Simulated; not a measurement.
# InLuAu, revPBE: a self-consistent calculation at fixed positions

Program: an electronic-structure code (development build), plane waves with its own PAW datasets. The cell is a known structure type with other elements put in, then strained and with its atoms displaced. It was generated, and needn't be a real material.

## Input

Lengths are in Å, energies in eV and positions fractional. Keys for the starting density, mixing and convergence are left out.

```yaml
crystal:
  lattice:
    - [-0.087438, 3.438851, 3.361516]
    - [3.310753, -0.068028, 3.342105]
    - [3.228581, 3.337268, 0.014145]
  atoms:
    - { symbol: In, position: [0.950499, 0.991071, 0.024814] }
    - { symbol: Lu, position: [0.506735, 0.531892, 0.45101] }
    - { symbol: Au, position: [0.253121, 0.260885, 0.281602] }
kpoints:
  mp_grid: { grid: [5, 5, 5], shift: [0.5, 0.5, 0.5] }
magnetization:
  spin_polarized: false
scf:
  occupations: { method: fermi_dirac }
  lower_state_search: "off"
hamiltonian:
  pseudopotentials: { kind: paw }
  xc: revpbe
basis:
  ecutwfc: 420
```

## Result

- Free energy: -33505.9021 eV per cell, -11168.6340 eV per atom (its zero depends on the PAW datasets)
- Energy extrapolated to zero smearing: -33505.8627 eV per cell
- Valence electrons: 57
- k-points at the start of the run: 63
- Spin: not polarised

Electrons near each atom are the smooth valence density's integral over a sphere (radii in Å: In 1.40, Lu 1.40, Au 1.40). The spheres may overlap, only waves up to 11 Å⁻¹ are summed, and the values aren't ionic charges.

| Atom | Electrons |
|---|---|
| In 1 | 11.53 |
| Lu 2 | 22.84 |
| Au 3 | 18.00 |

Long-wave Fourier components of the smooth valence density, as its integral over the cell times exp(-iG·r), in electrons:

| h k l | d, Å | Re | Im |
|---|---|---|---|
| 1 0 0 | 3.958 | -11.0 | -10.6 |
| 0 1 0 | 3.928 | -10.9 | -9.74 |
| 1 1 1 | 3.824 | -6.41 | 14.0 |
| 0 0 1 | 3.803 | -12.2 | -20.9 |
| 1 0 1 | 3.419 | 13.3 | 8.94 |
| 1 1 0 | 3.345 | 12.6 | -0.25 |
| 0 1 1 | 3.310 | 13.9 | 4.47 |
| 1 -1 0 | 2.440 | 30.0 | 4.33 |
| 2 1 1 | 2.403 | 28.7 | 0.55 |
| 0 1 -1 | 2.379 | 27.6 | -4.75 |
| 1 0 -1 | 2.354 | 27.7 | -0.81 |
| 1 2 1 | 2.351 | 28.3 | -3.51 |
| 1 1 2 | 2.321 | 26.9 | 1.49 |
| 2 0 1 | 2.087 | -6.53 | 6.56 |

This state isn't known to be the ground state.
